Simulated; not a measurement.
# CuLi2O2, r2SCANh: a self-consistent calculation at fixed positions

Program: an electronic-structure code (development build), plane waves with its own PAW datasets. The cell is a known structure type with other elements put in, at an estimated volume. It was generated, and needn't be a real material.

## Input

Lengths are in Å, energies in eV and positions fractional. Keys for the starting density, mixing and convergence are left out.

```yaml
crystal:
  lattice:
    - [0.0, 2.91818, 0.0]
    - [3.668569, 0.0, 0.0]
    - [1.834284, 1.45909, -4.587673]
  atoms:
    - { symbol: Cu, position: [0.0, 0.0, 0.0], spin: 1.0 }
    - { symbol: Li, position: [0.265, 0.265, 0.47] }
    - { symbol: Li, position: [0.735, 0.735, 0.53] }
    - { symbol: O, position: [0.643, 0.143, 0.714] }
    - { symbol: O, position: [0.357, 0.857, 0.286] }
kpoints:
  mp_grid: { grid: [4, 3, 2], shift: [0, 0, 0] }
magnetization:
  spin_polarized: true
scf:
  occupations: { method: fermi_dirac }
hamiltonian:
  pseudopotentials: { kind: paw }
  xc: r2scanh
basis:
  ecutwfc: 500
```

## Result

The hybrid ran on the mesh above. Its free energy and density were then corrected to a 6×5×4 mesh, by adding the change that an r2SCAN run showed between the two meshes.

- Free energy: -8179.9094 eV per cell, -1635.9819 eV per atom (its zero depends on the PAW datasets)
- Valence electrons: 37
- k-points at the start of the run: 14
- Spin: collinear
- Total spin moment of the cell: about 1.0 μB

Electrons near each atom are the smooth valence density's integral over a sphere (radii in Å: Cu 1.40, Li 1.40, O 0.95). The spheres may overlap, only waves up to 11 Å⁻¹ are summed, and the values aren't ionic charges. The spin moments are the program's own, from other spheres that don't overlap.

| Atom | Electrons | Spin moment, μB |
|---|---|---|
| Cu 1 | 18.96 | 0.69 |
| Li 2 | 4.19 | 0.00 |
| Li 3 | 4.19 | 0.00 |
| O 4 | 5.76 | 0.16 |
| O 5 | 5.76 | 0.16 |

Long-wave Fourier components of the smooth valence density, as its integral over the cell times exp(-iG·r), in electrons:

| h k l | d, Å | Re | Im |
|---|---|---|---|
| 0 0 1 | 4.588 | 9.56 | 0.00 |
| 0 1 0 | 3.406 | 20.9 | 0.00 |
| 0 1 1 | 3.406 | 20.9 | 0.00 |
| 1 0 0 | 2.781 | 8.20 | 0.00 |
| 1 0 1 | 2.781 | 8.20 | 0.00 |
| 0 1 -1 | 2.349 | 6.88 | 0.00 |
| 0 1 2 | 2.349 | 6.88 | 0.00 |
| 0 0 2 | 2.294 | 9.14 | 0.00 |
| 1 1 1 | 2.284 | 8.61 | 0.00 |
| 1 -1 0 | 2.284 | 8.61 | 0.00 |
| 1 0 2 | 2.111 | 18.7 | 0.00 |
| 1 0 -1 | 2.111 | 18.7 | 0.00 |
| 1 1 0 | 2.045 | 10.0 | 0.00 |
| 1 1 2 | 2.045 | 10.0 | 0.00 |

This state isn't known to be the ground state.
